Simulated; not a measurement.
# Ti4C2S2, PBE: a self-consistent calculation at fixed positions

Program: an electronic-structure code (development build), plane waves with its own PAW datasets. The cell is disordered. It was generated, and needn't be a real material.

## Input

Lengths are in Å, energies in eV and positions fractional. Keys for the starting density, mixing and convergence are left out.

```yaml
crystal:
  lattice:
    - [6.096967, 0.18157, 1.170344]
    - [-0.129765, 4.042678, 1.035147]
    - [-0.249132, 0.529548, 4.498117]
  atoms:
    - { symbol: Ti, position: [0.426938, 0.313577, 0.103636] }
    - { symbol: Ti, position: [0.68976, 0.96917, 0.79552] }
    - { symbol: Ti, position: [0.516671, 0.653165, 0.463733] }
    - { symbol: Ti, position: [0.127868, 0.914741, 0.66595] }
    - { symbol: C, position: [0.09974, 0.286958, 0.958019] }
    - { symbol: C, position: [0.348087, 0.85424, 0.0227] }
    - { symbol: S, position: [0.865042, 0.500092, 0.677527] }
    - { symbol: S, position: [0.126402, 0.582723, 0.324485] }
kpoints:
  mp_grid: { grid: [3, 5, 4], shift: [0.0, 0.5, 0.0] }
magnetization:
  spin_polarized: false
scf:
  occupations: { method: fermi_dirac }
  lower_state_search: "off"
hamiltonian:
  pseudopotentials: { kind: paw }
  xc: pbe
basis:
  ecutwfc: 420
```

## Result

- Free energy: -12300.0493 eV per cell, -1537.5062 eV per atom (its zero depends on the PAW datasets)
- Energy extrapolated to zero smearing: -12299.9225 eV per cell
- Valence electrons: 68
- k-points at the start of the run: 31
- Spin: not polarised

Electrons near each atom are the smooth valence density's integral over a sphere (radii in Å: Ti 1.40, C 1.06, S 1.32). The spheres may overlap, only waves up to 11 Å⁻¹ are summed, and the values aren't ionic charges.

| Atom | Electrons |
|---|---|
| Ti 1 | 11.38 |
| Ti 2 | 11.23 |
| Ti 3 | 11.19 |
| Ti 4 | 11.22 |
| C 5 | 3.51 |
| C 6 | 3.89 |
| S 7 | 5.95 |
| S 8 | 5.95 |

Long-wave Fourier components of the smooth valence density, as its integral over the cell times exp(-iG·r), in electrons:

| h k l | d, Å | Re | Im |
|---|---|---|---|
| 1 0 0 | 6.153 | -8.99 | -6.08 |
| 0 0 1 | 4.195 | -1.11 | 9.35 |
| 0 1 0 | 3.894 | 2.11 | 6.56 |
| 1 0 1 | 3.696 | -11.8 | 6.78 |
| 0 1 1 | 3.560 | -1.33 | 0.58 |
| 1 -1 0 | 3.298 | 4.97 | 1.69 |
| 1 1 0 | 3.283 | 2.73 | 2.00 |
| 1 0 -1 | 3.275 | 4.94 | -10.7 |
| 1 1 1 | 3.232 | -5.64 | 11.5 |
| 2 0 0 | 3.076 | 5.71 | -8.16 |
| 1 -1 -1 | 2.950 | -0.44 | 1.93 |
| 2 0 1 | 2.649 | 5.97 | -1.03 |
| 2 1 1 | 2.459 | 8.88 | -10.8 |
| 0 1 -1 | 2.450 | 7.48 | -23.3 |

This state isn't known to be the ground state.
